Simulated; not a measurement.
# Te2Au6Mn, r2SCAN: a self-consistent calculation at fixed positions

Program: an electronic-structure code (development build), plane waves with its own PAW datasets. The cell is a known structure type with other elements put in, at an estimated volume. It was generated, and needn't be a real material.

## Input

Lengths are in Å, energies in eV and positions fractional. Keys for the starting density, mixing and convergence are left out.

```yaml
crystal:
  lattice:
    - [7.942821, 0.0, 0.0]
    - [-3.971411, 6.878689, 0.0]
    - [0.0, 0.0, 3.715701]
  atoms:
    - { symbol: Te, position: [0.3333, 0.6667, 0.5] }
    - { symbol: Te, position: [0.6667, 0.3333, 0.5] }
    - { symbol: Au, position: [0.5961, 0.0, 0.0] }
    - { symbol: Au, position: [0.4039, 0.4039, 0.0] }
    - { symbol: Au, position: [0.0, 0.5961, 0.0] }
    - { symbol: Au, position: [0.2428, 0.0, 0.5] }
    - { symbol: Au, position: [0.7572, 0.7572, 0.5] }
    - { symbol: Au, position: [0.0, 0.2428, 0.5] }
    - { symbol: Mn, position: [0.0, 0.0, 0.0] }
kpoints:
  mp_grid: { grid: [3, 3, 5], shift: [0.0, 0.0, 0.0] }
magnetization:
  spin_polarized: false
scf:
  occupations: { method: fermi_dirac, width: 0.0242 }
  lower_state_search: "off"
hamiltonian:
  pseudopotentials: { kind: paw }
  xc: r2scan
basis:
  ecutwfc: 500
```

## Result

- Free energy: -96868.5144 eV per cell, -10763.1683 eV per atom (its zero depends on the PAW datasets)
- Energy extrapolated to zero smearing: -96868.4971 eV per cell
- Valence electrons: 161
- k-points at the start of the run: 12
- Spin: not polarised

Electrons near each atom are the smooth valence density's integral over a sphere (radii in Å: Te 1.40, Au 1.40, Mn 1.40). The spheres may overlap, only waves up to 11 Å⁻¹ are summed, and the values aren't ionic charges.

| Atom | Electrons |
|---|---|
| Te 1 | 13.94 |
| Te 2 | 13.94 |
| Au 3 | 17.67 |
| Au 4 | 17.67 |
| Au 5 | 17.67 |
| Au 6 | 17.73 |
| Au 7 | 17.72 |
| Au 8 | 17.73 |
| Mn 9 | 14.18 |

Long-wave Fourier components of the smooth valence density, as its integral over the cell times exp(-iG·r), in electrons:

| h k l | d, Å | Re | Im |
|---|---|---|---|
| 0 1 0 | 6.879 | 7.35 | 0.00 |
| 1 0 0 | 6.879 | 7.35 | 0.00 |
| 1 -1 0 | 6.879 | 7.33 | 0.00 |
| 1 1 0 | 3.971 | 3.43 | 2.39 |
| 1 -2 0 | 3.971 | 3.43 | 2.39 |
| 2 -1 0 | 3.971 | 3.43 | -2.39 |
| 0 0 1 | 3.716 | -10.3 | 0.00 |
| 0 2 0 | 3.439 | 10.2 | 0.00 |
| 2 0 0 | 3.439 | 10.2 | 0.00 |
| 2 -2 0 | 3.439 | 10.2 | 0.00 |
| 0 1 1 | 3.269 | -1.08 | 0.00 |
| 0 1 -1 | 3.269 | -1.08 | 0.00 |
| 1 0 1 | 3.269 | -1.08 | 0.00 |
| 1 0 -1 | 3.269 | -1.08 | 0.00 |

This state isn't known to be the ground state.
